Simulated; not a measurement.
# PGe4V2, r2SCAN +U: a self-consistent calculation at fixed positions

Program: an electronic-structure code (development build), plane waves with its own PAW datasets. The cell is a crystal's, with a point defect. It was generated, and needn't be a real material.

## Input

Lengths are in Å, energies in eV and positions fractional. Keys for the starting density, mixing and convergence are left out.

```yaml
crystal:
  lattice:
    - [-0.000156, -0.010479, 5.004733]
    - [3.134361, -3.157924, 2.508857]
    - [3.091461, 3.114867, -2.509053]
  atoms:
    - { symbol: P, position: [0.338959, 0.974289, 0.627759] }
    - { symbol: Ge, position: [0.302062, 0.402929, 0.011346] }
    - { symbol: Ge, position: [0.734741, 0.002673, 0.412574] }
    - { symbol: Ge, position: [0.710242, 0.593695, 0.000226] }
    - { symbol: Ge, position: [0.999654, 0.016777, 0.98829] }
    - { symbol: V, position: [0.733562, 0.490891, 0.479858] }
    - { symbol: V, position: [0.243187, 0.506844, 0.503079] }
kpoints:
  mp_grid: { grid: [5, 4, 4], shift: [0.0, 0.5, 0.5] }
magnetization:
  spin_polarized: false
scf:
  occupations: { method: fermi_dirac }
  lower_state_search: "off"
hamiltonian:
  pseudopotentials: { kind: paw }
  xc: r2scan
  hubbard:
    projectors: all-electron-ortho-atomic
    sites: [{ species: V, l: d, u: 5.89, j: 0.43 }]
total_charge: -2
basis:
  ecutwfc: 500
```

## Result

- Free energy: -23757.2427 eV per cell, -3393.8918 eV per atom (its zero depends on the PAW datasets)
- Energy extrapolated to zero smearing: -23757.1754 eV per cell
- Valence electrons: 89
- k-points at the start of the run: 40
- Spin: not polarised

Electrons near each atom are the smooth valence density's integral over a sphere (radii in Å: P 1.39, Ge 1.40, V 1.40). The spheres may overlap, only waves up to 11 Å⁻¹ are summed, and the values aren't ionic charges.

| Atom | Electrons |
|---|---|
| P 1 | 5.10 |
| Ge 2 | 13.65 |
| Ge 3 | 13.66 |
| Ge 4 | 13.74 |
| Ge 5 | 13.17 |
| V 6 | 12.96 |
| V 7 | 13.00 |

Eigenvalues of the Hubbard occupation matrices (for one spin):

- V 6 3d: 0.16 0.21 0.26 0.69 0.78
- V 7 3d: 0.19 0.21 0.22 0.71 0.85

Long-wave Fourier components of the smooth valence density, as its integral over the cell times exp(-iG·r), in electrons:

| h k l | d, Å | Re | Im |
|---|---|---|---|
| 0 1 0 | 4.446 | -13.9 | -1.23 |
| 0 0 1 | 4.385 | 1.74 | -4.87 |
| 1 1 -1 | 3.917 | -2.89 | -9.36 |
| 1 0 0 | 3.901 | 1.61 | 8.79 |
| 1 0 -1 | 3.901 | -0.88 | -7.97 |
| 1 1 0 | 3.900 | 3.89 | 7.71 |
| 0 1 -1 | 3.131 | 1.62 | 0.33 |
| 0 1 1 | 3.113 | 0.20 | -2.70 |
| 2 1 -1 | 2.502 | 20.5 | -6.87 |
| 1 2 -1 | 2.456 | 18.3 | -8.72 |
| 1 -1 0 | 2.448 | 19.7 | 7.92 |
| 1 2 0 | 2.447 | 19.1 | 5.29 |
| 1 -1 -1 | 2.443 | 18.9 | -6.53 |
| 1 1 -2 | 2.435 | 9.18 | 1.73 |

This state isn't known to be the ground state.
